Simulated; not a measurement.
# P4O10As, a composed functional: a self-consistent calculation at fixed positions

Program: an electronic-structure code (development build), plane waves with its own PAW datasets. The cell is a crystal's, with a point defect. It was generated, and needn't be a real material.

## Input

Lengths are in Å, energies in eV and positions fractional. Keys for the starting density, mixing and convergence are left out.

```yaml
crystal:
  lattice:
    - [0.129192, 4.285727, 2.814337]
    - [-0.014441, -4.221552, 2.715423]
    - [8.418339, 0.11229, -2.587098]
  atoms:
    - { symbol: P, position: [0.344705, 0.994745, 0.350103] }
    - { symbol: P, position: [0.644797, 0.990112, 0.658515] }
    - { symbol: P, position: [0.749451, 0.907832, 0.150111] }
    - { symbol: P, position: [0.773178, 0.579315, 0.856302] }
    - { symbol: O, position: [0.500119, 0.33713, 0.390701] }
    - { symbol: O, position: [0.964666, 0.120744, 0.607785] }
    - { symbol: O, position: [0.866662, 0.194942, 0.106083] }
    - { symbol: O, position: [0.096824, 0.771602, 0.888327] }
    - { symbol: O, position: [0.461773, 0.833347, 0.222825] }
    - { symbol: O, position: [0.593691, 0.21593, 0.770901] }
    - { symbol: O, position: [0.971356, 0.843297, 0.26893] }
    - { symbol: O, position: [0.568211, 0.712183, 0.723513] }
    - { symbol: O, position: [0.35271, 0.856566, 0.506679] }
    - { symbol: O, position: [0.60187, 0.614927, 0.999053] }
    - { symbol: As, position: [0.324756, 0.162757, 0.099207] }
kpoints:
  mp_grid: { grid: [4, 4, 2], shift: [0.0, 0.0, 0.0] }
magnetization:
  spin_polarized: false
scf:
  occupations: { method: fermi_dirac, width: 0.0546 }
  lower_state_search: "off"
hamiltonian:
  pseudopotentials: { kind: paw }
  xc: { exchange: rpbe, correlation: lyp }
basis:
  ecutwfc: 420
```

## Result

- Free energy: -13593.3923 eV per cell, -906.2262 eV per atom (its zero depends on the PAW datasets)
- Energy extrapolated to zero smearing: -13593.3696 eV per cell
- Valence electrons: 95
- k-points at the start of the run: 20
- Spin: not polarised

Electrons near each atom are the smooth valence density's integral over a sphere (radii in Å: P 1.39, O 0.95, As 1.40). The spheres may overlap, only waves up to 11 Å⁻¹ are summed, and the values aren't ionic charges.

| Atom | Electrons |
|---|---|
| P 1 | 8.24 |
| P 2 | 8.77 |
| P 3 | 8.96 |
| P 4 | 7.71 |
| O 5 | 5.80 |
| O 6 | 5.66 |
| O 7 | 5.90 |
| O 8 | 5.83 |
| O 9 | 6.04 |
| O 10 | 6.06 |
| O 11 | 5.91 |
| O 12 | 5.93 |
| O 13 | 5.89 |
| O 14 | 5.96 |
| As 15 | 13.88 |

Long-wave Fourier components of the smooth valence density, as its integral over the cell times exp(-iG·r), in electrons:

| h k l | d, Å | Re | Im |
|---|---|---|---|
| 0 0 1 | 8.467 | 11.6 | -7.73 |
| 1 0 0 | 4.574 | -17.0 | 0.36 |
| 1 0 -1 | 4.451 | 12.7 | 0.12 |
| 0 1 0 | 4.445 | 20.0 | 1.16 |
| 0 1 -1 | 4.409 | 0.72 | 6.93 |
| 1 -1 0 | 4.251 | 6.01 | -9.73 |
| 0 0 2 | 4.233 | -4.66 | -12.5 |
| 1 -1 1 | 3.851 | 1.68 | -12.1 |
| 1 -1 -1 | 3.749 | 13.4 | -2.92 |
| 1 0 1 | 3.701 | -9.05 | 2.19 |
| 0 1 1 | 3.588 | -6.95 | -10.2 |
| 0 1 -2 | 3.532 | 9.14 | 9.33 |
| 1 0 -2 | 3.512 | 1.70 | -8.28 |
| 1 -1 2 | 3.051 | 18.4 | -7.57 |

This state isn't known to be the ground state.
